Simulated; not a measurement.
# Pb2Cl6Rb4, a composed functional: a self-consistent calculation at fixed positions

Program: an electronic-structure code (development build), plane waves with its own PAW datasets. The cell is a known structure type with other elements put in, then strained and with its atoms displaced. It was generated, and needn't be a real material.

## Input

Lengths are in Å, energies in eV and positions fractional. Keys for the starting density, mixing and convergence are left out.

```yaml
crystal:
  lattice:
    - [6.256624, 4.312552, -0.047507]
    - [6.093429, -4.076535, -0.138443]
    - [0.103132, -0.07294, -6.828605]
  atoms:
    - { symbol: Pb, position: [0.075358, 0.909412, 0.753112] }
    - { symbol: Pb, position: [0.899589, 0.09628, 0.252875] }
    - { symbol: Cl, position: [0.131774, 0.139873, 0.007386] }
    - { symbol: Cl, position: [0.886744, 0.860007, 0.516875] }
    - { symbol: Cl, position: [0.876799, 0.860838, 0.004971] }
    - { symbol: Cl, position: [0.126323, 0.118822, 0.523865] }
    - { symbol: Cl, position: [0.392368, 0.604964, 0.815573] }
    - { symbol: Cl, position: [0.60123, 0.372392, 0.314856] }
    - { symbol: Rb, position: [0.497806, 0.181082, 0.752968] }
    - { symbol: Rb, position: [0.507962, 0.814726, 0.267267] }
    - { symbol: Rb, position: [0.823292, 0.512694, 0.774277] }
    - { symbol: Rb, position: [0.208996, 0.46916, 0.24626] }
kpoints:
  mp_grid: { grid: [3, 3, 3], shift: [0.5, 0.5, 0.5] }
magnetization:
  spin_polarized: false
scf:
  occupations: { method: fermi_dirac }
  lower_state_search: "off"
hamiltonian:
  pseudopotentials: { kind: paw }
  xc: { exchange: r2scan, correlation: pbe }
basis:
  ecutwfc: 500
```

## Result

- Free energy: -43459.2437 eV per cell, -3621.6036 eV per atom (its zero depends on the PAW datasets)
- Energy extrapolated to zero smearing: -43459.1276 eV per cell
- Valence electrons: 106
- k-points at the start of the run: 14
- Spin: not polarised

Electrons near each atom are the smooth valence density's integral over a sphere (radii in Å: Pb 1.40, Cl 1.28, Rb 1.40). The spheres may overlap, only waves up to 11 Å⁻¹ are summed, and the values aren't ionic charges.

| Atom | Electrons |
|---|---|
| Pb 1 | 12.51 |
| Pb 2 | 12.25 |
| Cl 3 | 6.40 |
| Cl 4 | 6.52 |
| Cl 5 | 6.47 |
| Cl 6 | 6.50 |
| Cl 7 | 6.31 |
| Cl 8 | 6.36 |
| Rb 9 | 7.49 |
| Rb 10 | 7.48 |
| Rb 11 | 7.49 |
| Rb 12 | 7.51 |

Long-wave Fourier components of the smooth valence density, as its integral over the cell times exp(-iG·r), in electrons:

| h k l | d, Å | Re | Im |
|---|---|---|---|
| 1 0 0 | 7.063 | 18.8 | 0.56 |
| 0 0 1 | 6.825 | 0.91 | 1.12 |
| 0 1 0 | 6.811 | 18.6 | -1.31 |
| 1 1 0 | 6.169 | 21.3 | 2.87 |
| 1 0 -1 | 4.911 | -5.18 | -4.93 |
| 0 1 1 | 4.908 | -10.6 | 2.49 |
| 1 0 1 | 4.905 | 6.88 | 0.78 |
| 0 1 -1 | 4.739 | 6.57 | 1.27 |
| 1 1 1 | 4.648 | -1.52 | -0.45 |
| 1 1 -1 | 4.508 | -1.22 | -0.13 |
| 1 -1 0 | 4.191 | 23.1 | -0.14 |
| 2 1 0 | 3.751 | 6.15 | 0.66 |
| 1 2 0 | 3.637 | 6.98 | -0.63 |
| 1 -1 -1 | 3.608 | -27.1 | 1.90 |

This state isn't known to be the ground state.
